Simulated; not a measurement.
# W2Cu2O8, a composed functional: a self-consistent calculation at fixed positions

Program: an electronic-structure code (development build), plane waves with its own PAW datasets. The cell matches entry 4000808 of the Crystallography Open Database, at 1.032 times its volume per atom.

## Input

Lengths are in Å, energies in eV and positions fractional. Keys for the starting density, mixing and convergence are left out.

```yaml
crystal:
  lattice:
    - [4.744798, 0.0, 0.0]
    - [0.725424, 5.849048, 0.0]
    - [-0.205497, -0.116624, 4.922048]
  atoms:
    - { symbol: W, position: [0.02109, 0.17346, 0.25401] }
    - { symbol: W, position: [0.97891, 0.82654, 0.74599] }
    - { symbol: Cu, position: [0.4956, 0.6596, 0.2456] }
    - { symbol: Cu, position: [0.5044, 0.3404, 0.7544] }
    - { symbol: O, position: [0.251, 0.3543, 0.426] }
    - { symbol: O, position: [0.749, 0.6457, 0.574] }
    - { symbol: O, position: [0.217, 0.8825, 0.43] }
    - { symbol: O, position: [0.783, 0.1175, 0.57] }
    - { symbol: O, position: [0.734, 0.3803, 0.096] }
    - { symbol: O, position: [0.266, 0.6197, 0.904] }
    - { symbol: O, position: [0.783, 0.9075, 0.053] }
    - { symbol: O, position: [0.217, 0.0925, 0.947] }
kpoints:
  mp_grid: { grid: [4, 3, 4], shift: [0.0, 0.0, 0.5] }
magnetization:
  spin_polarized: false
scf:
  occupations: { method: gaussian, width: 0.0159 }
  lower_state_search: "off"
hamiltonian:
  pseudopotentials: { kind: paw }
  xc:
    exchange: { pbe: { weight: 1.0, kappa: 0.681, mu: 0.1179 } }
    correlation: pbe
basis:
  ecutwfc: 420
```

## Result

- Free energy: -38094.0419 eV per cell, -3174.5035 eV per atom (its zero depends on the PAW datasets)
- Energy extrapolated to zero smearing: -38094.0413 eV per cell
- Valence electrons: 114
- k-points at the start of the run: 24
- Spin: not polarised

Electrons near each atom are the smooth valence density's integral over a sphere (radii in Å: W 1.40, Cu 1.40, O 0.95). The spheres may overlap, only waves up to 11 Å⁻¹ are summed, and the values aren't ionic charges.

| Atom | Electrons |
|---|---|
| W 1 | 13.52 |
| W 2 | 13.52 |
| Cu 3 | 18.77 |
| Cu 4 | 18.77 |
| O 5 | 5.71 |
| O 6 | 5.71 |
| O 7 | 5.72 |
| O 8 | 5.72 |
| O 9 | 5.70 |
| O 10 | 5.70 |
| O 11 | 5.72 |
| O 12 | 5.72 |

Long-wave Fourier components of the smooth valence density, as its integral over the cell times exp(-iG·r), in electrons:

| h k l | d, Å | Re | Im |
|---|---|---|---|
| 0 1 0 | 5.847 | -5.60 | 0.00 |
| 0 0 1 | 4.922 | 0.10 | 0.00 |
| 1 0 0 | 4.705 | -9.91 | 0.00 |
| 1 1 0 | 3.906 | 28.0 | 0.00 |
| 0 1 -1 | 3.810 | -8.15 | 0.00 |
| 0 1 1 | 3.722 | 8.19 | 0.00 |
| 1 0 -1 | 3.469 | 0.97 | 0.00 |
| 1 -1 0 | 3.465 | 28.9 | 0.00 |
| 1 0 1 | 3.338 | -4.65 | 0.00 |
| 1 1 -1 | 3.133 | 41.2 | 0.00 |
| 1 1 1 | 2.991 | -35.0 | 0.00 |
| 0 2 0 | 2.924 | -17.3 | 0.00 |
| 1 -1 -1 | 2.853 | -32.9 | 0.00 |
| 1 -1 1 | 2.814 | 31.6 | 0.00 |

This state isn't known to be the ground state.
